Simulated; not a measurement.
# O4Al2Rb2, a composed functional: a self-consistent calculation at fixed positions

Program: an electronic-structure code (development build), plane waves with its own PAW datasets. The cell is strained, with displaced atoms. It was generated, and needn't be a real material.

## Input

Lengths are in Å, energies in eV and positions fractional. Keys for the starting density, mixing and convergence are left out.

```yaml
crystal:
  lattice:
    - [-0.184061, 4.09529, 4.101654]
    - [3.989062, -0.022847, 3.94044]
    - [4.075488, 4.020502, -0.109273]
  atoms:
    - { symbol: O, position: [0.116703, 0.117392, 0.144093] }
    - { symbol: O, position: [0.604768, 0.12959, 0.162233] }
    - { symbol: O, position: [0.129865, 0.137023, 0.623121] }
    - { symbol: O, position: [0.110683, 0.6242, 0.139197] }
    - { symbol: Al, position: [0.00454, 0.009972, 0.017499] }
    - { symbol: Al, position: [0.215624, 0.273302, 0.257868] }
    - { symbol: Rb, position: [0.488315, 0.495224, 0.535014] }
    - { symbol: Rb, position: [0.760132, 0.721004, 0.770143] }
kpoints:
  mp_grid: { grid: [4, 4, 4], shift: [0.0, 0.0, 0.0] }
magnetization:
  spin_polarized: false
scf:
  occupations: { method: fermi_dirac }
  lower_state_search: "off"
hamiltonian:
  pseudopotentials: { kind: paw }
  xc: { exchange: r2scan, correlation: pbe }
basis:
  ecutwfc: 500
```

## Result

- Free energy: -9921.0606 eV per cell, -1240.1326 eV per atom (its zero depends on the PAW datasets)
- Energy extrapolated to zero smearing: -9921.0606 eV per cell
- Valence electrons: 48
- k-points at the start of the run: 36
- Spin: not polarised

Electrons near each atom are the smooth valence density's integral over a sphere (radii in Å: O 0.95, Al 1.40, Rb 1.40). The spheres may overlap, only waves up to 11 Å⁻¹ are summed, and the values aren't ionic charges.

| Atom | Electrons |
|---|---|
| O 1 | 5.97 |
| O 2 | 5.72 |
| O 3 | 5.81 |
| O 4 | 5.91 |
| Al 5 | 4.25 |
| Al 6 | 4.85 |
| Rb 7 | 7.46 |
| Rb 8 | 7.47 |

Long-wave Fourier components of the smooth valence density, as the integral over the cell of the density times exp(-iG·r), in electrons:

| h k l | d, Å | Re | Im |
|---|---|---|---|
| 1 0 0 | 4.882 | 3.67 | -3.58 |
| 0 0 1 | 4.765 | 1.94 | -3.54 |
| 0 1 0 | 4.634 | 1.48 | -3.66 |
| 1 1 1 | 4.600 | 3.78 | 2.69 |
| 0 1 1 | 4.117 | -1.10 | -1.21 |
| 1 1 0 | 4.069 | -1.08 | -0.21 |
| 1 0 1 | 4.068 | 0.36 | -0.05 |
| 1 0 -1 | 2.994 | 9.08 | 1.79 |
| 1 -1 0 | 2.928 | 8.67 | -1.52 |
| 2 1 1 | 2.894 | 8.46 | -0.70 |
| 1 1 2 | 2.861 | 7.79 | -2.92 |
| 0 1 -1 | 2.860 | 7.95 | 3.75 |
| 1 2 1 | 2.803 | 7.75 | -1.47 |
| 1 -1 -1 | 2.543 | -7.64 | -10.8 |

This state isn't known to be the ground state.
